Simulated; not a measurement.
# Ti3Tl, PBE: a self-consistent calculation at fixed positions

Program: an electronic-structure code (development build), plane waves with its own PAW datasets. The cell is a known structure type with other elements put in, then strained and with its atoms displaced. It was generated, and needn't be a real material.

## Input

Lengths are in Å, energies in eV and positions fractional. Keys for the starting density, mixing and convergence are left out.

```yaml
crystal:
  lattice:
    - [4.249298, 0.031281, -0.004028]
    - [0.031281, 4.529028, -0.025772]
    - [-0.0038, -0.024313, 4.082541]
  atoms:
    - { symbol: Ti, position: [0.987603, 0.49279, 0.486751] }
    - { symbol: Ti, position: [0.503746, 0.009306, 0.491187] }
    - { symbol: Tl, position: [0.008273, 0.993771, 0.029915] }
    - { symbol: Ti, position: [0.493514, 0.504012, 0.988687] }
kpoints:
  mp_grid: { grid: [4, 4, 5], shift: [0.5, 0.0, 0.0] }
magnetization:
  spin_polarized: false
scf:
  occupations: { method: fermi_dirac }
  lower_state_search: "off"
hamiltonian:
  pseudopotentials: { kind: paw }
  xc: pbe
basis:
  ecutwfc: 420
```

## Result

- Free energy: -18942.8672 eV per cell, -4735.7168 eV per atom (its zero depends on the PAW datasets)
- Energy extrapolated to zero smearing: -18942.7622 eV per cell
- Valence electrons: 49
- k-points at the start of the run: 40
- Spin: not polarised

Electrons near each atom are the smooth valence density's integral over a sphere (radii in Å: Ti 1.40, Tl 1.40). The spheres may overlap, only waves up to 11 Å⁻¹ are summed, and the values aren't ionic charges.

| Atom | Electrons |
|---|---|
| Ti 1 | 10.76 |
| Ti 2 | 10.75 |
| Tl 3 | 11.55 |
| Ti 4 | 10.75 |

Long-wave Fourier components of the smooth valence density, as its integral over the cell times exp(-iG·r), in electrons:

| h k l | d, Å | Re | Im |
|---|---|---|---|
| 0 1 0 | 4.528 | 0.18 | -0.37 |
| 1 0 0 | 4.249 | 0.07 | 0.08 |
| 0 0 1 | 4.082 | -0.08 | -2.31 |
| 1 1 0 | 3.121 | -0.12 | -0.29 |
| 1 -1 0 | 3.077 | -0.27 | -0.66 |
| 0 1 -1 | 3.050 | -0.34 | 2.86 |
| 0 1 1 | 3.015 | -0.39 | -0.40 |
| 1 0 -1 | 2.946 | -0.38 | 0.60 |
| 1 0 1 | 2.941 | -0.36 | -3.32 |
| 1 1 -1 | 2.490 | 23.7 | 0.01 |
| 1 1 1 | 2.468 | 23.3 | 0.54 |
| 1 -1 1 | 2.465 | 23.2 | 0.61 |
| 1 -1 -1 | 2.449 | 23.4 | 0.06 |
| 0 2 0 | 2.264 | 21.3 | -0.04 |

This state isn't known to be the ground state.
